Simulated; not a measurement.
# La2PdO4, a composed functional: a self-consistent calculation at fixed positions

Program: an electronic-structure code (development build), plane waves with its own PAW datasets. The cell matches entry 1000483 of the Crystallography Open Database, at 1.004 times its volume per atom.

## Input

Lengths are in Å, energies in eV and positions fractional. Keys for the starting density, mixing and convergence are left out.

```yaml
crystal:
  lattice:
    - [-2.02982898, 2.02982898, 6.31724826]
    - [2.02982898, -2.02982898, 6.31724826]
    - [2.02982898, 2.02982898, -6.31724826]
  atoms:
    - { symbol: La, position: [0.351, 0.351, 0.0] }
    - { symbol: La, position: [0.649, 0.649, 0.0] }
    - { symbol: Pd, position: [0.0, 0.0, 0.0] }
    - { symbol: O, position: [0.5, 0.0, 0.5] }
    - { symbol: O, position: [0.0, 0.5, 0.5] }
    - { symbol: O, position: [0.75, 0.25, 0.5] }
    - { symbol: O, position: [0.25, 0.75, 0.5] }
kpoints:
  mp_grid: { grid: [5, 5, 6], shift: [0.0, 0.0, 0.5] }
magnetization:
  spin_polarized: false
scf:
  occupations: { method: fermi_dirac, width: 0.0352 }
  lower_state_search: "off"
hamiltonian:
  pseudopotentials: { kind: paw }
  xc: { exchange: r2scan, correlation: pbe }
basis:
  ecutwfc: 500
```

## Result

- Free energy: -21797.2786 eV per cell, -3113.8969 eV per atom (its zero depends on the PAW datasets)
- Energy extrapolated to zero smearing: -21797.2744 eV per cell
- Valence electrons: 64
- k-points at the start of the run: 45
- Spin: not polarised

Electrons near each atom are the smooth valence density's integral over a sphere (radii in Å: La 1.40, Pd 1.40, O 0.95). The spheres may overlap, only waves up to 11 Å⁻¹ are summed, and the values aren't ionic charges.

| Atom | Electrons |
|---|---|
| La 1 | 8.22 |
| La 2 | 8.22 |
| Pd 3 | 17.54 |
| O 4 | 5.71 |
| O 5 | 5.71 |
| O 6 | 5.75 |
| O 7 | 5.75 |

Long-wave Fourier components of the smooth valence density, as its integral over the cell times exp(-iG·r), in electrons:

| h k l | d, Å | Re | Im |
|---|---|---|---|
| 1 1 -1 | 6.317 | 10.9 | 0.00 |
| 0 1 0 | 3.865 | 6.75 | 0.00 |
| 0 1 -1 | 3.865 | 6.75 | 0.00 |
| 1 0 0 | 3.865 | 6.75 | 0.00 |
| 1 0 -1 | 3.865 | 6.75 | 0.00 |
| 2 2 -2 | 3.159 | 23.5 | 0.00 |
| 1 2 -1 | 2.923 | 18.6 | 0.00 |
| 1 2 -2 | 2.923 | 18.6 | 0.00 |
| 2 1 -2 | 2.923 | 18.6 | 0.00 |
| 2 1 -1 | 2.923 | 18.6 | 0.00 |
| 0 0 1 | 2.871 | 0.91 | 0.00 |
| 1 -1 0 | 2.871 | 0.91 | 0.00 |
| 0 2 -1 | 2.613 | 8.64 | 0.00 |
| 1 1 0 | 2.613 | 8.64 | 0.00 |

This state isn't known to be the ground state.
